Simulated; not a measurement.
# Pt4Gd4, a composed functional +U: a self-consistent calculation at fixed positions

Program: an electronic-structure code (development build), plane waves with its own PAW datasets. The cell is a slab in vacuum. It was generated, and needn't be a real material.

## Input

Lengths are in Å, energies in eV and positions fractional. Keys for the starting density, mixing and convergence are left out.

```yaml
crystal:
  lattice:
    - [7.168846, 0.0, 0.0]
    - [-0.282816, 4.325275, 0.0]
    - [0.0, 0.0, 21.24866741]
  atoms:
    - { symbol: Pt, position: [0.011408, 0.291642, 0.4144502] }
    - { symbol: Pt, position: [0.461561, 0.775245, 0.54855757] }
    - { symbol: Pt, position: [0.546366, 0.269946, 0.46236009] }
    - { symbol: Pt, position: [0.969167, 0.795518, 0.59997492] }
    - { symbol: Gd, position: [0.178473, 0.275602, 0.5491727], spin: 7.0 }
    - { symbol: Gd, position: [0.328323, 0.767389, 0.40002509], spin: 7.0 }
    - { symbol: Gd, position: [0.6877, 0.256509, 0.5973469], spin: 7.0 }
    - { symbol: Gd, position: [0.815297, 0.783898, 0.46094568], spin: 7.0 }
kpoints:
  mp_grid: { grid: [3, 4, 1], shift: [0.0, 0.0, 0.0] }
magnetization:
  spin_polarized: true
scf:
  occupations: { method: fermi_dirac, width: 0.0726 }
  lower_state_search: "off"
hamiltonian:
  pseudopotentials: { kind: paw }
  xc:
    exchange: { pbe: { weight: 1.0, kappa: 0.742, mu: 0.1091 } }
    correlation: { lda: 1.0 }
  hubbard: { projectors: atomic, sites: [{ species: Gd, l: f, u_eff: 3.17 }] }
efield:
  axis: 3
  dipole_correction: true
basis:
  ecutwfc: 420
```

## Result

- Free energy: -86827.0483 eV per cell, -10853.3810 eV per atom (its zero depends on the PAW datasets)
- Energy extrapolated to zero smearing: -86826.9954 eV per cell
- Valence electrons: 144
- k-points at the start of the run: 7
- Spin: collinear
- Total spin moment of the cell: about 28.9 μB

Electrons near each atom are the smooth valence density's integral over a sphere (radii in Å: Pt 1.40, Gd 1.40). The spheres may overlap, only waves up to 11 Å⁻¹ are summed, and the values aren't ionic charges. The spin moments are the program's own, from other spheres that don't overlap.

| Atom | Electrons | Spin moment, μB |
|---|---|---|
| Pt 1 | 16.97 | -0.04 |
| Pt 2 | 17.02 | -0.04 |
| Pt 3 | 17.02 | -0.04 |
| Pt 4 | 16.99 | -0.03 |
| Gd 5 | 15.73 | 7.00 |
| Gd 6 | 15.59 | 7.05 |
| Gd 7 | 15.70 | 7.01 |
| Gd 8 | 15.79 | 6.99 |

Long-wave Fourier components of the smooth valence density, as the integral over the cell of the density times exp(-iG·r), in electrons:

| h k l | d, Å | Re | Im |
|---|---|---|---|
| 0 0 1 | 21.249 | -127 | 3.38 |
| 0 0 2 | 10.624 | 83.1 | -4.91 |
| 1 0 0 | 7.154 | 0.68 | 3.77 |
| 0 0 3 | 7.083 | -29.2 | 3.77 |
| 1 0 1 | 6.780 | -6.98 | -2.17 |
| 1 0 -1 | 6.780 | 10.2 | -4.99 |
| 1 0 2 | 5.934 | 3.49 | 1.85 |
| 1 0 -2 | 5.934 | -18.2 | 4.39 |
| 0 0 4 | 5.312 | -16.5 | -0.55 |
| 1 0 3 | 5.033 | 9.73 | -3.49 |
| 1 0 -3 | 5.033 | 17.5 | -1.79 |
| 0 1 0 | 4.325 | 2.37 | -0.39 |
| 1 0 4 | 4.265 | -27.7 | 6.37 |
| 1 0 -4 | 4.265 | -7.01 | -1.54 |

This state isn't known to be the ground state.
